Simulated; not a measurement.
# Zn7F16, r2SCAN: a self-consistent calculation at fixed positions

Program: an electronic-structure code (development build), plane waves with its own PAW datasets. The cell is a crystal's, with a point defect. It was generated, and needn't be a real material.

## Input

Lengths are in Å, energies in eV and positions fractional. Keys for the starting density, mixing and convergence are left out.

```yaml
crystal:
  lattice:
    - [4.68014083, 4.68014083, 0.0]
    - [-4.68014083, 4.68014083, 0.0]
    - [0.0, 0.0, 6.17778589]
  atoms:
    - { symbol: Zn, position: [0.0, 0.0, 0.5] }
    - { symbol: Zn, position: [0.5, 0.5, 0.0] }
    - { symbol: Zn, position: [0.5, 0.5, 0.5] }
    - { symbol: Zn, position: [0.5, 0.0, 0.25] }
    - { symbol: Zn, position: [0.5, 0.0, 0.75] }
    - { symbol: Zn, position: [0.0, 0.5, 0.25] }
    - { symbol: Zn, position: [0.0, 0.5, 0.75] }
    - { symbol: F, position: [0.303248607, 0.0, 0.0], spin: 0.3333 }
    - { symbol: F, position: [0.304, 0.0, 0.5] }
    - { symbol: F, position: [0.804, 0.5, 0.0] }
    - { symbol: F, position: [0.804, 0.5, 0.5] }
    - { symbol: F, position: [0.696751393, 0.0, 0.0], spin: 0.3333 }
    - { symbol: F, position: [0.696, 0.0, 0.5] }
    - { symbol: F, position: [0.196, 0.5, 0.0] }
    - { symbol: F, position: [0.196, 0.5, 0.5] }
    - { symbol: F, position: [0.5, 0.696, 0.25] }
    - { symbol: F, position: [0.5, 0.696, 0.75] }
    - { symbol: F, position: [0.0, 0.195516724, 0.249383577], spin: 0.3333 }
    - { symbol: F, position: [0.0, 0.195516724, 0.750616423], spin: 0.3333 }
    - { symbol: F, position: [0.5, 0.304, 0.25] }
    - { symbol: F, position: [0.5, 0.304, 0.75] }
    - { symbol: F, position: [0.0, 0.804483276, 0.249383577], spin: 0.3333 }
    - { symbol: F, position: [0.0, 0.804483276, 0.750616423], spin: 0.3333 }
kpoints:
  mp_grid: { grid: [3, 3, 3], shift: [0.0, 0.0, 0.5] }
magnetization:
  spin_polarized: true
scf:
  occupations: { method: fermi_dirac }
hamiltonian:
  pseudopotentials: { kind: paw }
  xc: r2scan
basis:
  ecutwfc: 500
```

## Result

- Free energy: -36242.4916 eV per cell, -1575.7605 eV per atom (its zero depends on the PAW datasets)
- Energy extrapolated to zero smearing: -36242.3469 eV per cell
- Valence electrons: 196
- k-points at the start of the run: 8
- Spin: collinear
- Total spin moment of the cell: about 1.9 μB

Electrons near each atom are the smooth valence density's integral over a sphere (radii in Å: Zn 1.40, F 0.96). The spheres may overlap, only waves up to 11 Å⁻¹ are summed, and the values aren't ionic charges. The spin moments are the program's own, from other spheres that don't overlap.

| Atom | Electrons | Spin moment, μB |
|---|---|---|
| Zn 1 | 11.51 | 0.14 |
| Zn 2 | 11.58 | 0.02 |
| Zn 3 | 11.61 | 0.02 |
| Zn 4 | 11.57 | 0.07 |
| Zn 5 | 11.57 | 0.07 |
| Zn 6 | 11.56 | 0.09 |
| Zn 7 | 11.56 | 0.09 |
| F 8 | 6.63 | 0.23 |
| F 9 | 6.75 | 0.04 |
| F 10 | 6.76 | 0.03 |
| F 11 | 6.76 | 0.03 |
| F 12 | 6.63 | 0.23 |
| F 13 | 6.75 | 0.04 |
| F 14 | 6.76 | 0.03 |
| F 15 | 6.76 | 0.03 |
| F 16 | 6.77 | 0.01 |
| F 17 | 6.77 | 0.01 |
| F 18 | 6.66 | 0.17 |
| F 19 | 6.66 | 0.17 |
| F 20 | 6.77 | 0.01 |
| F 21 | 6.77 | 0.01 |
| F 22 | 6.66 | 0.17 |
| F 23 | 6.66 | 0.17 |

Long-wave Fourier components of the smooth valence density, as its integral over the cell times exp(-iG·r), in electrons:

| h k l | d, Å | Re | Im |
|---|---|---|---|
| 0 1 0 | 6.619 | -10.6 | 0.00 |
| 1 0 0 | 6.619 | -10.6 | 0.00 |
| 0 0 1 | 6.178 | -10.4 | 0.00 |
| 1 1 0 | 4.680 | -9.67 | 0.00 |
| 1 -1 0 | 4.680 | -9.67 | 0.00 |
| 0 1 1 | 4.516 | -9.64 | 0.00 |
| 0 1 -1 | 4.516 | -9.64 | 0.00 |
| 1 0 1 | 4.516 | -9.56 | 0.00 |
| 1 0 -1 | 4.516 | -9.56 | 0.00 |
| 1 1 1 | 3.731 | -8.99 | 0.00 |
| 1 1 -1 | 3.731 | -8.99 | 0.00 |
| 1 -1 1 | 3.731 | -8.99 | 0.00 |
| 1 -1 -1 | 3.731 | -8.99 | 0.00 |
| 0 2 0 | 3.309 | 71.0 | 0.00 |

This state isn't known to be the ground state.
